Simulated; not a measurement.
# Dy6Te2, PBE +U: a self-consistent calculation at fixed positions

Program: an electronic-structure code (development build), plane waves with its own PAW datasets. The cell is a known structure type with other elements put in, at an estimated volume. It was generated, and needn't be a real material.

## Input

Lengths are in Å, energies in eV and positions fractional. Keys for the starting density, mixing and convergence are left out.

```yaml
crystal:
  lattice:
    - [5.51697422, 5.51697422, 0.0]
    - [0.0, 5.51697422, 5.51697422]
    - [5.51697422, 0.0, 5.51697422]
  atoms:
    - { symbol: Dy, position: [0.0, 0.5, 0.0] }
    - { symbol: Dy, position: [0.5, 0.0, 0.5] }
    - { symbol: Dy, position: [0.0, 0.0, 0.5] }
    - { symbol: Dy, position: [0.5, 0.5, 0.0] }
    - { symbol: Dy, position: [0.0, 0.5, 0.5] }
    - { symbol: Dy, position: [0.5, 0.0, 0.0] }
    - { symbol: Te, position: [0.0, 0.0, 0.0] }
    - { symbol: Te, position: [0.5, 0.5, 0.5] }
kpoints:
  mp_grid: { grid: [3, 3, 3], shift: [0.0, 0.0, 0.0] }
magnetization:
  spin_polarized: true
scf:
  occupations: { method: fermi_dirac }
hamiltonian:
  pseudopotentials: { kind: paw }
  xc: pbe
  hubbard: { projectors: atomic, sites: [{ species: Dy, l: f, u_eff: 4.48 }] }
basis:
  ecutwfc: 420
```

## Result

- Free energy: -77591.3691 eV per cell, -9698.9211 eV per atom (its zero depends on the PAW datasets)
- Energy extrapolated to zero smearing: -77591.2222 eV per cell
- Valence electrons: 152
- k-points at the start of the run: 14 (the crystal's symmetry wasn't imposed)
- Spin: collinear
- Total spin moment of the cell: about 26.1 μB

Electrons near each atom are the smooth valence density's integral over a sphere (radii in Å: Dy 1.40, Te 1.40). The spheres may overlap, only waves up to 11 Å⁻¹ are summed, and the values aren't ionic charges. The spin moments are the program's own, from other spheres that don't overlap.

| Atom | Electrons | Spin moment, μB |
|---|---|---|
| Dy 1 | 17.83 | 4.22 |
| Dy 2 | 17.83 | 4.22 |
| Dy 3 | 17.83 | 4.22 |
| Dy 4 | 17.83 | 4.22 |
| Dy 5 | 17.83 | 4.22 |
| Dy 6 | 17.83 | 4.22 |
| Te 7 | 13.98 | 0.00 |
| Te 8 | 13.98 | 0.00 |

Long-wave Fourier components of the smooth valence density, as its integral over the cell times exp(-iG·r), in electrons:

| h k l | d, Å | Re | Im |
|---|---|---|---|
| 0 1 1 | 5.517 | -7.15 | 0.00 |
| 1 0 1 | 5.517 | -7.15 | 0.00 |
| 1 1 0 | 5.517 | -7.15 | 0.00 |
| 0 1 -1 | 3.901 | -6.48 | 0.00 |
| 1 0 -1 | 3.901 | -6.48 | 0.00 |
| 1 1 2 | 3.901 | -6.48 | 0.00 |
| 1 2 1 | 3.901 | -6.48 | 0.00 |
| 1 -1 0 | 3.901 | -6.48 | 0.00 |
| 2 1 1 | 3.901 | -6.48 | 0.00 |
| 0 0 2 | 3.185 | 99.1 | 0.00 |
| 0 2 0 | 3.185 | 99.1 | 0.00 |
| 2 0 0 | 3.185 | 99.2 | 0.00 |
| 2 2 2 | 3.185 | 99.2 | 0.00 |
| 0 2 2 | 2.759 | 89.5 | 0.00 |

This state isn't known to be the ground state. An open f shell has many self-consistent states, and a run often ends in a higher one.
